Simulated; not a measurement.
# SiH4, r2SCAN: a self-consistent calculation at fixed positions

Program: an electronic-structure code (development build), plane waves with its own PAW datasets. The system is an isolated atom, molecule or cluster in a periodic box.

## Input

Lengths are in Å, energies in eV and positions fractional. Keys for the starting density, mixing and convergence are left out.

```yaml
crystal:
  lattice:
    - [10.58386, 0.0, 0.0]
    - [0.0, 10.672811, 0.0]
    - [0.0, 0.0, 10.584013]
  atoms:
    - { symbol: Si, position: [0.492857686, 0.503668315, 0.507978049] }
    - { symbol: H, position: [0.420094018, 0.404631488, 0.467480092] }
    - { symbol: H, position: [0.549692104, 0.5645818, 0.408026269] }
    - { symbol: H, position: [0.408032173, 0.595368512, 0.57825358] }
    - { symbol: H, position: [0.591967827, 0.454485101, 0.591973731] }
kpoints:
  mp_grid: { grid: [1, 1, 1], shift: [0.0, 0.0, 0.0] }
magnetization:
  spin_polarized: false
scf:
  occupations: { method: fermi_dirac }
  lower_state_search: "off"
hamiltonian:
  pseudopotentials: { kind: paw }
  xc: r2scan
basis:
  ecutwfc: 500
```

## Result

- Free energy: -702.5452 eV per cell, -140.5090 eV per atom (its zero depends on the PAW datasets)
- Energy extrapolated to zero smearing: -702.5452 eV per cell
- Valence electrons: 8
- k-points at the start of the run: 1
- Spin: not polarised

Electrons near each atom are the smooth valence density's integral over a sphere (radii in Å: Si 1.40, H 0.66). The spheres may overlap, only waves up to 11 Å⁻¹ are summed, and the values aren't ionic charges.

| Atom | Electrons |
|---|---|
| Si 1 | 4.22 |
| H 2 | 0.80 |
| H 3 | 0.79 |
| H 4 | 0.71 |
| H 5 | 0.74 |

Long-wave Fourier components of the smooth valence density, as its integral over the cell times exp(-iG·r), in electrons:

| h k l | d, Å | Re | Im |
|---|---|---|---|
| 0 1 0 | 10.673 | -7.03 | 0.20 |
| 0 0 1 | 10.584 | -7.02 | 0.46 |
| 1 0 0 | 10.584 | -6.99 | -0.33 |
| 0 1 1 | 7.515 | 6.15 | -0.52 |
| 0 1 -1 | 7.515 | 6.18 | 0.30 |
| 1 1 0 | 7.515 | 6.22 | -0.01 |
| 1 -1 0 | 7.515 | 6.08 | 0.37 |
| 1 0 1 | 7.484 | 6.18 | 0.06 |
| 1 0 -1 | 7.484 | 6.11 | 0.69 |
| 1 1 1 | 6.128 | -5.45 | 0.51 |
| 1 1 -1 | 6.128 | -5.42 | -0.75 |
| 1 -1 1 | 6.128 | -5.37 | -0.41 |
| 1 -1 -1 | 6.128 | -5.37 | -0.28 |
| 0 2 0 | 5.336 | 4.66 | -0.29 |

This state isn't known to be the ground state.
